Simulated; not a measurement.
# Ga2O6Pr2, BLYP: a self-consistent calculation at fixed positions

Program: an electronic-structure code (development build), plane waves with its own PAW datasets. The cell is a known structure type with other elements put in, at an estimated volume. It was generated, and needn't be a real material.

## Input

Lengths are in Å, energies in eV and positions fractional. Keys for the starting density, mixing and convergence are left out.

```yaml
crystal:
  lattice:
    - [2.762969, 1.595203, 4.463898]
    - [-2.762969, 1.595203, 4.463898]
    - [0.0, -3.190397, 4.463898]
  atoms:
    - { symbol: Ga, position: [0.0, 0.0, 0.0] }
    - { symbol: Ga, position: [0.5, 0.5, 0.5] }
    - { symbol: O, position: [0.8048, 0.6952, 0.25] }
    - { symbol: O, position: [0.25, 0.8048, 0.6952] }
    - { symbol: O, position: [0.6952, 0.25, 0.8048] }
    - { symbol: O, position: [0.1952, 0.3048, 0.75] }
    - { symbol: O, position: [0.75, 0.1952, 0.3048] }
    - { symbol: O, position: [0.3048, 0.75, 0.1952] }
    - { symbol: Pr, position: [0.25, 0.25, 0.25] }
    - { symbol: Pr, position: [0.75, 0.75, 0.75] }
kpoints:
  mp_grid: { grid: [4, 4, 4], shift: [0.0, 0.0, 0.0] }
magnetization:
  spin_polarized: false
scf:
  occupations: { method: fermi_dirac, width: 0.0456 }
  lower_state_search: "off"
hamiltonian:
  pseudopotentials: { kind: paw }
  xc: blyp
basis:
  ecutwfc: 420
```

## Result

- Free energy: -24919.2298 eV per cell, -2491.9230 eV per atom (its zero depends on the PAW datasets)
- Energy extrapolated to zero smearing: -24919.0553 eV per cell
- Valence electrons: 88
- k-points at the start of the run: 13
- Spin: not polarised

Electrons near each atom are the smooth valence density's integral over a sphere (radii in Å: Ga 1.40, O 0.95, Pr 1.40). The spheres may overlap, only waves up to 11 Å⁻¹ are summed, and the values aren't ionic charges.

| Atom | Electrons |
|---|---|
| Ga 1 | 13.11 |
| Ga 2 | 13.11 |
| O 3 | 5.75 |
| O 4 | 5.75 |
| O 5 | 5.75 |
| O 6 | 5.75 |
| O 7 | 5.75 |
| O 8 | 5.75 |
| Pr 9 | 10.32 |
| Pr 10 | 10.32 |

Long-wave Fourier components of the smooth valence density, as the integral over the cell of the density times exp(-iG·r), in electrons:

| h k l | d, Å | Re | Im |
|---|---|---|---|
| 1 0 1 | 3.893 | 14.2 | 0.00 |
| 0 1 1 | 3.893 | 14.2 | 0.00 |
| 1 1 0 | 3.893 | 14.2 | 0.00 |
| 1 -1 0 | 2.763 | 17.6 | 0.00 |
| 0 1 -1 | 2.763 | 17.6 | 0.00 |
| 1 0 -1 | 2.763 | 17.6 | 0.00 |
| 2 1 1 | 2.743 | 19.5 | 0.00 |
| 1 1 2 | 2.743 | 19.5 | 0.00 |
| 1 2 1 | 2.743 | 19.5 | 0.00 |
| 1 0 2 | 2.349 | -9.83 | 0.00 |
| 2 0 1 | 2.349 | 9.83 | 0.00 |
| 2 1 0 | 2.349 | -9.83 | 0.00 |
| 0 1 2 | 2.349 | 9.83 | 0.00 |
| 0 2 1 | 2.349 | -9.83 | 0.00 |

This state isn't known to be the ground state. Spin polarisation was switched off, and a magnetic state may lie much lower.
